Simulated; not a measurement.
# Cu2B2N2, r2SCAN0: a self-consistent calculation at fixed positions

Program: an electronic-structure code (development build), plane waves with its own PAW datasets. The cell is a known structure type with other elements put in, at an estimated volume. It was generated, and needn't be a real material.

## Input

Lengths are in Å, energies in eV and positions fractional. Keys for the starting density, mixing and convergence are left out.

```yaml
crystal:
  lattice:
    - [1.67397902, 2.89941573, 0.0]
    - [-1.67397902, 2.89941573, 0.0]
    - [0.0, 0.0, 5.98853295]
  atoms:
    - { symbol: Cu, position: [0.3333, 0.3334, 0.25], spin: 1.0 }
    - { symbol: Cu, position: [0.6666, 0.6667, 0.75], spin: 1.0 }
    - { symbol: B, position: [0.3333, 0.3334, 0.75] }
    - { symbol: B, position: [0.6666, 0.6667, 0.25] }
    - { symbol: "N", position: [0.0, 0.0, 0.0] }
    - { symbol: "N", position: [0.0, 0.0, 0.5] }
kpoints:
  mp_grid: { grid: [6, 6, 3], shift: [0, 0, 0] }
magnetization:
  spin_polarized: true
scf:
  occupations: { method: cold, width: 0.1195 }
hamiltonian:
  pseudopotentials: { kind: paw }
  xc: r2scan0
basis:
  ecutwfc: 500
```

## Result

- Free energy: -14326.1439 eV per cell, -2387.6906 eV per atom (its zero depends on the PAW datasets)
- Energy extrapolated to zero smearing: -14326.1437 eV per cell
- Valence electrons: 54
- k-points at the start of the run: 26
- Spin: collinear
- Total spin moment of the cell: about 0.4 μB

Electrons near each atom are the smooth valence density's integral over a sphere (radii in Å: Cu 1.40, B 1.15, N 1.02). The spheres may overlap, only waves up to 11 Å⁻¹ are summed, and the values aren't ionic charges. The spin moments are the program's own, from other spheres that don't overlap.

| Atom | Electrons | Spin moment, μB |
|---|---|---|
| Cu 1 | 19.10 | 0.03 |
| Cu 2 | 19.10 | 0.03 |
| B 3 | 2.65 | -0.04 |
| B 4 | 2.65 | -0.04 |
| N 5 | 4.39 | 0.28 |
| N 6 | 4.39 | 0.28 |

Long-wave Fourier components of the smooth valence density, as its integral over the cell times exp(-iG·r), in electrons:

| h k l | d, Å | Re | Im |
|---|---|---|---|
| 0 0 2 | 2.994 | -25.0 | 0.00 |
| 0 1 0 | 2.899 | -9.09 | 0.00 |
| 1 0 0 | 2.899 | -9.09 | 0.00 |
| 1 1 0 | 2.899 | -9.08 | 0.00 |
| 0 1 1 | 2.610 | -21.9 | 0.01 |
| 0 1 -1 | 2.610 | 21.9 | -0.01 |
| 1 0 1 | 2.610 | -21.9 | -0.01 |
| 1 0 -1 | 2.610 | 21.9 | 0.01 |
| 1 1 1 | 2.610 | 21.9 | 0.00 |
| 1 1 -1 | 2.610 | -21.9 | 0.00 |
| 0 1 2 | 2.083 | 16.5 | 0.00 |
| 0 1 -2 | 2.083 | 16.5 | 0.00 |
| 1 0 2 | 2.083 | 16.5 | 0.00 |
| 1 0 -2 | 2.083 | 16.5 | 0.00 |

This state isn't known to be the ground state.
